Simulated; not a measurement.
# NiCoO2, r2SCAN0: a self-consistent calculation at fixed positions

Program: an electronic-structure code (development build), plane waves with its own PAW datasets. The cell is a known structure type with other elements put in, at an estimated volume. It was generated, and needn't be a real material.

## Input

Lengths are in Å, energies in eV and positions fractional. Keys for the starting density, mixing and convergence are left out.

```yaml
crystal:
  lattice:
    - [0.755113, -2.875242, 0.0]
    - [5.096498, 2.875242, 0.0]
    - [0.0, -1.536774, 2.544715]
  atoms:
    - { symbol: Ni, position: [0.0, 0.0, 0.0], spin: 2.0 }
    - { symbol: Co, position: [0.5, 0.5, 0.5], spin: 3.0 }
    - { symbol: O, position: [0.1111, 0.3333, 0.1111], spin: 0.0 }
    - { symbol: O, position: [0.8889, 0.6667, 0.8889], spin: 0.0 }
kpoints:
  mp_grid: { grid: [7, 3, 7], shift: [0, 0, 0] }
magnetization:
  spin_polarized: true
scf:
  occupations: { method: fermi_dirac }
hamiltonian:
  pseudopotentials: { kind: paw }
  xc: r2scan0
basis:
  ecutwfc: 500
```

## Result

- Free energy: -12107.1322 eV per cell, -3026.7830 eV per atom (its zero depends on the PAW datasets)
- Energy extrapolated to zero smearing: -12107.1302 eV per cell
- Valence electrons: 47
- k-points at the start of the run: 44
- Spin: collinear
- Total spin moment of the cell: about 5.0 μB

Electrons near each atom are the smooth valence density's integral over a sphere (radii in Å: Ni 1.38, Co 1.39, O 0.95). The spheres may overlap, only waves up to 11 Å⁻¹ are summed, and the values aren't ionic charges. The spin moments are the program's own, from other spheres that don't overlap.

| Atom | Electrons | Spin moment, μB |
|---|---|---|
| Ni 1 | 17.65 | 1.37 |
| Co 2 | 17.22 | 3.07 |
| O 3 | 5.85 | 0.25 |
| O 4 | 5.85 | 0.25 |

Long-wave Fourier components of the smooth valence density, as its integral over the cell times exp(-iG·r), in electrons:

| h k l | d, Å | Re | Im |
|---|---|---|---|
| 0 1 0 | 5.594 | -4.45 | 0.00 |
| 0 2 0 | 2.797 | 20.5 | 0.00 |
| 0 0 1 | 2.545 | 7.19 | 0.00 |
| 1 0 0 | 2.545 | 7.19 | 0.00 |
| 1 -1 1 | 2.545 | 7.36 | 0.00 |
| 1 0 1 | 2.461 | 24.6 | 0.00 |
| 0 1 -1 | 2.461 | 24.5 | 0.00 |
| 1 -1 0 | 2.461 | 24.5 | 0.00 |
| 0 1 1 | 2.194 | 15.0 | 0.00 |
| 1 1 0 | 2.194 | 15.0 | 0.00 |
| 1 -2 1 | 2.194 | 15.0 | 0.00 |
| 0 2 -1 | 2.043 | -4.95 | 0.00 |
| 1 1 1 | 2.043 | -4.78 | 0.00 |
| 1 -2 0 | 2.043 | -4.95 | 0.00 |

This state isn't known to be the ground state. A hybrid can settle in a wrong state on a partly filled d or f shell, so these values are doubtful.
